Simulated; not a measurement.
# CdCrF6, r2SCAN with spin-orbit coupling: a self-consistent calculation at fixed positions

Program: an electronic-structure code (development build), plane waves with its own PAW datasets. The cell matches entry 1525283 of the Crystallography Open Database, at 1.034 times its volume per atom.

## Input

Lengths are in Å, energies in eV and positions fractional. Keys for the starting density, mixing and convergence are left out.

```yaml
crystal:
  lattice:
    - [2.598693, 4.501067, 0.0]
    - [-2.598693, 4.501067, 0.0]
    - [0.0, -3.000712, 4.74405]
  atoms:
    - { symbol: Cd, position: [0.5, 0.5, 0.5] }
    - { symbol: Cr, position: [0.0, 0.0, 0.0], spin: 3, spin_axis: [0.87876, -0.13052, 0.45907] }
    - { symbol: F, position: [0.22, 0.63, 0.775] }
    - { symbol: F, position: [0.925, 0.22, 0.775] }
    - { symbol: F, position: [0.63, 0.925, 0.775] }
    - { symbol: F, position: [0.78, 0.37, 0.225] }
    - { symbol: F, position: [0.075, 0.78, 0.225] }
    - { symbol: F, position: [0.37, 0.075, 0.225] }
kpoints:
  mp_grid: { grid: [4, 4, 4], shift: [0.0, 0.0, 0.5] }
magnetization:
  noncollinear: true
  spin_orbit: true
scf:
  occupations: { method: cold, width: 0.1427 }
hamiltonian:
  pseudopotentials: { kind: paw_fr }
  xc: r2scan
basis:
  ecutwfc: 500
```

## Result

- Free energy: -16503.8048 eV per cell, -2062.9756 eV per atom (its zero depends on the PAW datasets)
- Energy extrapolated to zero smearing: -16503.8048 eV per cell
- Valence electrons: 76
- k-points at the start of the run: 32
- Spin: spinor wavefunctions
- Total spin moment of the cell: about (1.8, -0.3, 0.9) μB

Electrons near each atom are the smooth valence density's integral over a sphere (radii in Å: Cd 1.40, Cr 1.40, F 0.96). The spheres may overlap, only waves up to 11 Å⁻¹ are summed, and the values aren't ionic charges. The spin moments are the program's own, under a smooth weight round each atom that overlaps its neighbours', so an atom can show some of a neighbour's spin and they needn't add up to the total.

| Atom | Electrons | Spin moment (x, y, z), μB |
|---|---|---|
| Cd 1 | 18.48 | 0.00, 0.00, 0.00 |
| Cr 2 | 14.57 | 1.59, -0.24, 0.83 |
| F 3 | 6.72 | 0.11, -0.02, 0.06 |
| F 4 | 6.72 | 0.11, -0.02, 0.06 |
| F 5 | 6.72 | 0.11, -0.02, 0.06 |
| F 6 | 6.72 | 0.11, -0.02, 0.06 |
| F 7 | 6.72 | 0.11, -0.02, 0.06 |
| F 8 | 6.72 | 0.11, -0.02, 0.06 |

Long-wave Fourier components of the smooth valence density, as its integral over the cell times exp(-iG·r), in electrons:

| h k l | d, Å | Re | Im |
|---|---|---|---|
| 0 0 1 | 4.744 | 0.77 | 0.00 |
| 0 1 0 | 4.292 | -0.21 | 0.00 |
| 1 0 0 | 4.292 | -0.21 | 0.00 |
| 1 1 -1 | 4.292 | -0.21 | 0.00 |
| 0 1 -1 | 3.804 | 28.5 | 0.00 |
| 1 0 -1 | 3.804 | 28.5 | 0.00 |
| 1 1 0 | 3.804 | 28.5 | 0.00 |
| 1 1 -2 | 2.791 | 20.0 | 0.00 |
| 1 0 1 | 2.791 | 20.0 | 0.00 |
| 0 1 1 | 2.791 | 20.0 | 0.00 |
| 1 -1 0 | 2.599 | 6.31 | 0.00 |
| 1 2 -1 | 2.599 | 6.31 | 0.00 |
| 2 1 -1 | 2.599 | 6.31 | 0.00 |
| 0 1 -2 | 2.406 | -6.61 | 0.00 |

This state isn't known to be the ground state.
